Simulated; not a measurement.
# Cl6Al2, r2SCAN: a self-consistent calculation at fixed positions

Program: an electronic-structure code (development build), plane waves with its own PAW datasets. The cell is a crystal's, with a point defect. It was generated, and needn't be a real material.

## Input

Lengths are in Å, energies in eV and positions fractional. Keys for the starting density, mixing and convergence are left out.

```yaml
crystal:
  lattice:
    - [5.134462, 2.996729, 0.113263]
    - [-1.714461, 3.001879, 0.071661]
    - [3.475402, 0.229475, 8.452481]
  atoms:
    - { symbol: Cl, position: [0.013646, 0.019269, 0.0002] }
    - { symbol: Al, position: [0.498735, 0.48555, 0.013965] }
    - { symbol: Cl, position: [0.994421, 0.662362, 0.316054] }
    - { symbol: Cl, position: [0.512888, 0.150801, 0.327747] }
    - { symbol: Cl, position: [0.989735, 0.348279, 0.66656] }
    - { symbol: Cl, position: [0.503242, 0.863045, 0.661225] }
    - { symbol: Al, position: [0.250012, 0.756835, 0.508107] }
    - { symbol: Cl, position: [0.787322, 0.233717, 0.488714] }
kpoints:
  mp_grid: { grid: [3, 5, 2], shift: [0.0, 0.5, 0.5] }
magnetization:
  spin_polarized: false
scf:
  occupations: { method: fermi_dirac, width: 0.0148 }
  lower_state_search: "off"
hamiltonian:
  pseudopotentials: { kind: paw }
  xc: r2scan
basis:
  ecutwfc: 500
```

## Result

- Free energy: -7582.2585 eV per cell, -947.7823 eV per atom (its zero depends on the PAW datasets)
- Energy extrapolated to zero smearing: -7582.2549 eV per cell
- Valence electrons: 48
- k-points at the start of the run: 15
- Spin: not polarised

Electrons near each atom are the smooth valence density's integral over a sphere (radii in Å: Cl 1.28, Al 1.40). The spheres may overlap, only waves up to 11 Å⁻¹ are summed, and the values aren't ionic charges.

| Atom | Electrons |
|---|---|
| Cl 1 | 6.12 |
| Al 2 | 1.42 |
| Cl 3 | 6.19 |
| Cl 4 | 6.25 |
| Cl 5 | 6.32 |
| Cl 6 | 6.22 |
| Al 7 | 1.88 |
| Cl 8 | 6.38 |

Long-wave Fourier components of the smooth valence density, as the integral over the cell of the density times exp(-iG·r), in electrons:

| h k l | d, Å | Re | Im |
|---|---|---|---|
| 0 0 1 | 8.422 | -11.9 | -1.07 |
| 1 0 1 | 5.671 | 4.24 | -5.04 |
| 1 0 0 | 5.538 | 5.58 | 4.40 |
| 0 0 2 | 4.211 | 1.40 | -0.59 |
| 1 0 2 | 4.160 | 3.41 | 2.88 |
| 1 0 -1 | 4.006 | 2.77 | -4.40 |
| 0 1 0 | 3.412 | 4.48 | -4.17 |
| 0 1 -1 | 3.357 | 2.42 | 3.10 |
| 0 1 1 | 2.998 | 2.48 | 2.80 |
| 1 1 0 | 2.997 | -0.39 | -0.88 |
| 1 0 3 | 2.979 | 2.79 | -2.28 |
| 1 -1 1 | 2.976 | 1.81 | -1.33 |
| 2 0 1 | 2.971 | 0.32 | -2.15 |
| 0 1 -2 | 2.889 | 2.88 | -3.73 |

This state isn't known to be the ground state.
